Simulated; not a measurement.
# DyIn, a composed functional +U: a self-consistent calculation at fixed positions

Program: an electronic-structure code (development build), plane waves with its own PAW datasets. The cell is a known structure type with other elements put in, at an estimated volume. It was generated, and needn't be a real material.

## Input

Lengths are in Å, energies in eV and positions fractional. Keys for the starting density, mixing and convergence are left out.

```yaml
crystal:
  lattice:
    - [3.89654845, 0.0, 0.0]
    - [0.0, 3.89654845, 0.0]
    - [0.0, 0.0, 3.89654845]
  atoms:
    - { symbol: Dy, position: [0.5, 0.5, 0.5] }
    - { symbol: In, position: [0.0, 0.0, 0.0] }
kpoints:
  mp_grid: { grid: [5, 5, 5], shift: [0.5, 0.5, 0.5] }
magnetization:
  spin_polarized: false
scf:
  occupations: { method: fermi_dirac }
hamiltonian:
  pseudopotentials: { kind: paw }
  xc: { exchange: r2scan, correlation: pbesol }
  hubbard:
    projectors: all-electron-ortho-atomic
    sites: [{ species: Dy, l: f, u_eff: 3.05 }]
basis:
  ecutwfc: 500
```

## Result

- Free energy: -16245.7534 eV per cell, -8122.8767 eV per atom (its zero depends on the PAW datasets)
- Energy extrapolated to zero smearing: -16245.7231 eV per cell
- Valence electrons: 33
- k-points at the start of the run: 63 (the crystal's symmetry wasn't imposed)
- Spin: not polarised

Electrons near each atom are the smooth valence density's integral over a sphere (radii in Å: Dy 1.40, In 1.40). The spheres may overlap, only waves up to 11 Å⁻¹ are summed, and the values aren't ionic charges.

| Atom | Electrons |
|---|---|
| Dy 1 | 17.82 |
| In 2 | 11.47 |

Eigenvalues of the Hubbard occupation matrices (for one spin):

- Dy 1 4f: 0.00 0.00 0.86 1.00 1.00 1.00 1.00

Long-wave Fourier components of the smooth valence density, as its integral over the cell times exp(-iG·r), in electrons:

| h k l | d, Å | Re | Im |
|---|---|---|---|
| 0 0 1 | 3.897 | -5.50 | 0.00 |
| 0 1 0 | 3.897 | -5.50 | 0.00 |
| 1 0 0 | 3.897 | -5.51 | 0.00 |
| 0 1 1 | 2.755 | 18.9 | 0.00 |
| 0 1 -1 | 2.755 | 18.9 | 0.00 |
| 1 0 1 | 2.755 | 18.9 | 0.00 |
| 1 0 -1 | 2.755 | 18.9 | 0.00 |
| 1 1 0 | 2.755 | 18.9 | 0.00 |
| 1 -1 0 | 2.755 | 18.9 | 0.00 |
| 1 1 1 | 2.250 | -4.64 | 0.00 |
| 1 1 -1 | 2.250 | -4.64 | 0.00 |
| 1 -1 1 | 2.250 | -4.64 | 0.00 |
| 1 -1 -1 | 2.250 | -4.64 | 0.00 |
| 0 0 2 | 1.948 | 13.0 | 0.00 |

This state isn't known to be the ground state.
